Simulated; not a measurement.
# Pd4As4Se4, r2SCAN: a self-consistent calculation at fixed positions

Program: an electronic-structure code (development build), plane waves with its own PAW datasets. The cell is a slab in vacuum. It was generated, and needn't be a real material.

## Input

Lengths are in Å, energies in eV and positions fractional. Keys for the starting density, mixing and convergence are left out.

```yaml
crystal:
  lattice:
    - [6.131372, 0.0, 0.0]
    - [0.191754, -5.934648, 0.0]
    - [0.0, 0.0, 21.44696449]
  atoms:
    - { symbol: Pd, position: [0.019053, 0.001724, 0.5694369] }
    - { symbol: Pd, position: [0.481964, 1.0e-06, 0.43586028] }
    - { symbol: Pd, position: [0.99706, 0.501859, 0.43475193] }
    - { symbol: Pd, position: [0.525122, 0.49323, 0.56799613] }
    - { symbol: As, position: [0.618851, 0.606047, 0.47341678] }
    - { symbol: As, position: [0.134038, 0.380904, 0.54649566] }
    - { symbol: As, position: [0.406817, 0.893615, 0.60152054] }
    - { symbol: As, position: [0.885962, 0.112125, 0.39632648] }
    - { symbol: Se, position: [0.372658, 0.401856, 0.39870423] }
    - { symbol: Se, position: [0.902163, 0.603436, 0.60367352] }
    - { symbol: Se, position: [0.62809, 0.124257, 0.53930644] }
    - { symbol: Se, position: [0.120318, 0.880091, 0.46566693] }
kpoints:
  mp_grid: { grid: [3, 3, 1], shift: [0.0, 0.0, 0.0] }
magnetization:
  spin_polarized: false
scf:
  occupations: { method: fermi_dirac }
  lower_state_search: "off"
hamiltonian:
  pseudopotentials: { kind: paw }
  xc: r2scan
efield:
  axis: 3
  dipole_correction: true
basis:
  ecutwfc: 500
```

## Result

- Free energy: -69314.5708 eV per cell, -5776.2142 eV per atom (its zero depends on the PAW datasets)
- Energy extrapolated to zero smearing: -69314.4603 eV per cell
- Valence electrons: 196
- k-points at the start of the run: 5
- Spin: not polarised

Electrons near each atom are the smooth valence density's integral over a sphere (radii in Å: Pd 1.40, As 1.40, Se 1.40). The spheres may overlap, only waves up to 11 Å⁻¹ are summed, and the values aren't ionic charges.

| Atom | Electrons |
|---|---|
| Pd 1 | 17.45 |
| Pd 2 | 17.35 |
| Pd 3 | 17.40 |
| Pd 4 | 17.66 |
| As 5 | 14.23 |
| As 6 | 14.17 |
| As 7 | 13.98 |
| As 8 | 13.84 |
| Se 9 | 15.00 |
| Se 10 | 15.15 |
| Se 11 | 15.27 |
| Se 12 | 15.23 |

Long-wave Fourier components of the smooth valence density, as the integral over the cell of the density times exp(-iG·r), in electrons:

| h k l | d, Å | Re | Im |
|---|---|---|---|
| 0 0 1 | 21.447 | -174 | 3.13 |
| 0 0 2 | 10.723 | 116 | -5.24 |
| 0 0 3 | 7.149 | -43.7 | 5.70 |
| 1 0 0 | 6.128 | 0.45 | -1.97 |
| 0 1 0 | 5.935 | -2.05 | -1.76 |
| 1 0 1 | 5.892 | -2.34 | 1.62 |
| 1 0 -1 | 5.892 | 2.67 | 1.76 |
| 0 1 1 | 5.720 | -9.66 | 0.91 |
| 0 1 -1 | 5.720 | 12.8 | 1.80 |
| 0 0 4 | 5.362 | -19.9 | -4.42 |
| 1 0 2 | 5.321 | 2.57 | -0.53 |
| 1 0 -2 | 5.321 | -5.96 | -1.16 |
| 0 1 2 | 5.192 | 14.3 | 0.47 |
| 0 1 -2 | 5.192 | -15.0 | -0.90 |

This state isn't known to be the ground state.
